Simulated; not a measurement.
# MgO, PBE: a self-consistent calculation at fixed positions

Program: an electronic-structure code (development build), plane waves with its own PAW datasets. The cell matches entry 9000500 of the Crystallography Open Database, at 0.963 times its volume per atom.

## Input

Lengths are in Å, energies in eV and positions fractional. Keys for the starting density, mixing and convergence are left out.

```yaml
crystal:
  lattice:
    - [0.0, 2.07550775, 2.07550775]
    - [2.07550775, 0.0, 2.07550775]
    - [2.07550775, 2.07550775, 0.0]
  atoms:
    - { symbol: Mg, position: [0.0, 0.0, 0.0] }
    - { symbol: O, position: [0.5, 0.5, 0.5] }
kpoints:
  mp_grid: { grid: [7, 7, 7], shift: [0.0, 0.0, 0.0] }
magnetization:
  spin_polarized: false
scf:
  occupations: { method: gaussian, width: 0.0534 }
hamiltonian:
  pseudopotentials: { kind: paw }
  xc: pbe
basis:
  ecutwfc: 420
```

## Result

- Free energy: -2494.0882 eV per cell, -1247.0441 eV per atom (its zero depends on the PAW datasets)
- Energy extrapolated to zero smearing: -2494.0882 eV per cell
- Valence electrons: 16
- k-points at the start of the run: 20
- Spin: not polarised

Electrons near each atom are the smooth valence density's integral over a sphere (radii in Å: Mg 1.40, O 0.95). The spheres may overlap, only waves up to 11 Å⁻¹ are summed, and the values aren't ionic charges.

| Atom | Electrons |
|---|---|
| Mg 1 | 9.93 |
| O 2 | 5.82 |

Long-wave Fourier components of the smooth valence density, as its integral over the cell times exp(-iG·r), in electrons:

| h k l | d, Å | Re | Im |
|---|---|---|---|
| 0 0 1 | 2.397 | 2.58 | 0.00 |
| 0 1 0 | 2.397 | 2.58 | 0.00 |
| 1 0 0 | 2.397 | 2.58 | 0.00 |
| 1 1 1 | 2.397 | 2.58 | 0.00 |
| 0 1 1 | 2.075 | 9.14 | 0.00 |
| 1 0 1 | 2.075 | 9.14 | 0.00 |
| 1 1 0 | 2.075 | 9.14 | 0.00 |
| 0 1 -1 | 1.468 | 6.15 | 0.00 |
| 1 0 -1 | 1.468 | 6.15 | 0.00 |
| 1 1 2 | 1.468 | 6.15 | 0.00 |
| 1 2 1 | 1.468 | 6.15 | 0.00 |
| 1 -1 0 | 1.468 | 6.15 | 0.00 |
| 2 1 1 | 1.468 | 6.15 | 0.00 |
| 0 1 2 | 1.252 | 2.57 | 0.00 |

This state isn't known to be the ground state.
